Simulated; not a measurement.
# S2Bi2F2Ca2, a composed functional: a self-consistent calculation at fixed positions

Program: an electronic-structure code (development build), plane waves with its own PAW datasets. The cell is a known structure type with other elements put in, at an estimated volume. It was generated, and needn't be a real material.

## Input

Lengths are in Å, energies in eV and positions fractional. Keys for the starting density, mixing and convergence are left out.

```yaml
crystal:
  lattice:
    - [2.866459, 2.866459, 0.0]
    - [2.866459, -2.866459, 0.0]
    - [0.0, 0.0, -14.535512]
  atoms:
    - { symbol: S, position: [0.25, 0.25, 0.0] }
    - { symbol: S, position: [0.75, 0.75, 0.0] }
    - { symbol: Bi, position: [0.25, 0.75, 0.9051] }
    - { symbol: Bi, position: [0.75, 0.25, 0.0949] }
    - { symbol: F, position: [0.25, 0.25, 0.5] }
    - { symbol: F, position: [0.75, 0.75, 0.5] }
    - { symbol: Ca, position: [0.25, 0.75, 0.5994] }
    - { symbol: Ca, position: [0.75, 0.25, 0.4006] }
kpoints:
  mp_grid: { grid: [5, 5, 2], shift: [0.5, 0.5, 0.0] }
magnetization:
  spin_polarized: false
scf:
  occupations: { method: fermi_dirac }
  lower_state_search: "off"
hamiltonian:
  pseudopotentials: { kind: paw }
  xc: { exchange: { rpbe: 0.43, pbe: 0.57 }, correlation: pbe }
basis:
  ecutwfc: 420
```

## Result

- Free energy: -31869.4764 eV per cell, -3983.6846 eV per atom (its zero depends on the PAW datasets)
- Energy extrapolated to zero smearing: -31869.3839 eV per cell
- Valence electrons: 76
- k-points at the start of the run: 12
- Spin: not polarised

Electrons near each atom are the smooth valence density's integral over a sphere (radii in Å: S 1.32, Bi 1.40, F 0.96, Ca 1.40). The spheres may overlap, only waves up to 11 Å⁻¹ are summed, and the values aren't ionic charges.

| Atom | Electrons |
|---|---|
| S 1 | 5.84 |
| S 2 | 5.84 |
| Bi 3 | 13.06 |
| Bi 4 | 13.06 |
| F 5 | 6.70 |
| F 6 | 6.70 |
| Ca 7 | 8.27 |
| Ca 8 | 8.27 |

Long-wave Fourier components of the smooth valence density, as its integral over the cell times exp(-iG·r), in electrons:

| h k l | d, Å | Re | Im |
|---|---|---|---|
| 0 0 1 | 14.536 | 6.12 | 0.00 |
| 0 0 2 | 7.268 | 39.0 | 0.00 |
| 0 0 3 | 4.845 | -4.54 | 0.00 |
| 0 1 1 | 3.905 | -18.8 | 0.00 |
| 0 1 -1 | 3.905 | 18.8 | 0.00 |
| 1 0 1 | 3.905 | 18.8 | 0.00 |
| 1 0 -1 | 3.905 | -18.8 | 0.00 |
| 0 0 4 | 3.634 | -4.66 | 0.00 |
| 0 1 2 | 3.540 | -5.27 | 0.00 |
| 0 1 -2 | 3.540 | 5.27 | 0.00 |
| 1 0 2 | 3.540 | 5.27 | 0.00 |
| 1 0 -2 | 3.540 | -5.27 | 0.00 |
| 0 1 3 | 3.109 | -27.0 | 0.00 |
| 0 1 -3 | 3.109 | 27.0 | 0.00 |

This state isn't known to be the ground state.
